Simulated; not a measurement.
# Cd, PBE: a self-consistent calculation at fixed positions

Program: an electronic-structure code (development build), plane waves with its own PAW datasets. The system is an isolated atom, molecule or cluster in a periodic box.

## Input

Lengths are in Å, energies in eV and positions fractional. Keys for the starting density, mixing and convergence are left out.

```yaml
crystal:
  lattice:
    - [9.10466, 0.0, 0.0]
    - [0.0, 5.832765, 0.0]
    - [0.0, 0.0, 5.357201]
  atoms:
    - { symbol: Cd, position: [0.560756, 0.086365, 0.936346] }
kpoints:
  mp_grid: { grid: [1, 1, 1], shift: [0.0, 0.0, 0.0] }
magnetization:
  spin_polarized: false
scf:
  occupations: { method: fermi_dirac }
  lower_state_search: "off"
hamiltonian:
  pseudopotentials: { kind: paw }
  xc: pbe
basis:
  ecutwfc: 420
```

## Result

- Free energy: -8254.1849 eV per cell, -8254.1849 eV per atom (its zero depends on the PAW datasets)
- Energy extrapolated to zero smearing: -8254.1849 eV per cell
- Valence electrons: 20
- k-points at the start of the run: 1
- Spin: not polarised

Electrons near each atom are the smooth valence density's integral over a sphere (radii in Å: Cd 1.40). The spheres may overlap, only waves up to 11 Å⁻¹ are summed, and the values aren't ionic charges.

| Atom | Electrons |
|---|---|
| Cd 1 | 18.55 |

Long-wave Fourier components of the smooth valence density, as its integral over the cell times exp(-iG·r), in electrons:

| h k l | d, Å | Re | Im |
|---|---|---|---|
| 1 0 0 | 9.105 | -17.6 | 7.08 |
| 0 1 0 | 5.833 | 15.1 | -9.13 |
| 0 0 1 | 5.357 | 15.9 | 6.73 |
| 1 1 0 | 4.911 | -10.2 | 13.5 |
| 1 -1 0 | 4.911 | -16.7 | -2.71 |
| 1 0 1 | 4.617 | -16.6 | -0.30 |
| 1 0 -1 | 4.617 | -11.8 | 11.7 |
| 2 0 0 | 4.552 | 12.0 | -11.4 |
| 0 1 1 | 3.946 | 15.4 | -2.22 |
| 0 1 -1 | 3.946 | 9.16 | -12.6 |
| 1 1 1 | 3.620 | -13.0 | 7.51 |
| 1 1 -1 | 3.620 | -3.66 | 14.5 |
| 1 -1 1 | 3.620 | -12.7 | -7.98 |
| 1 -1 -1 | 3.620 | -14.6 | 3.55 |

This state isn't known to be the ground state.
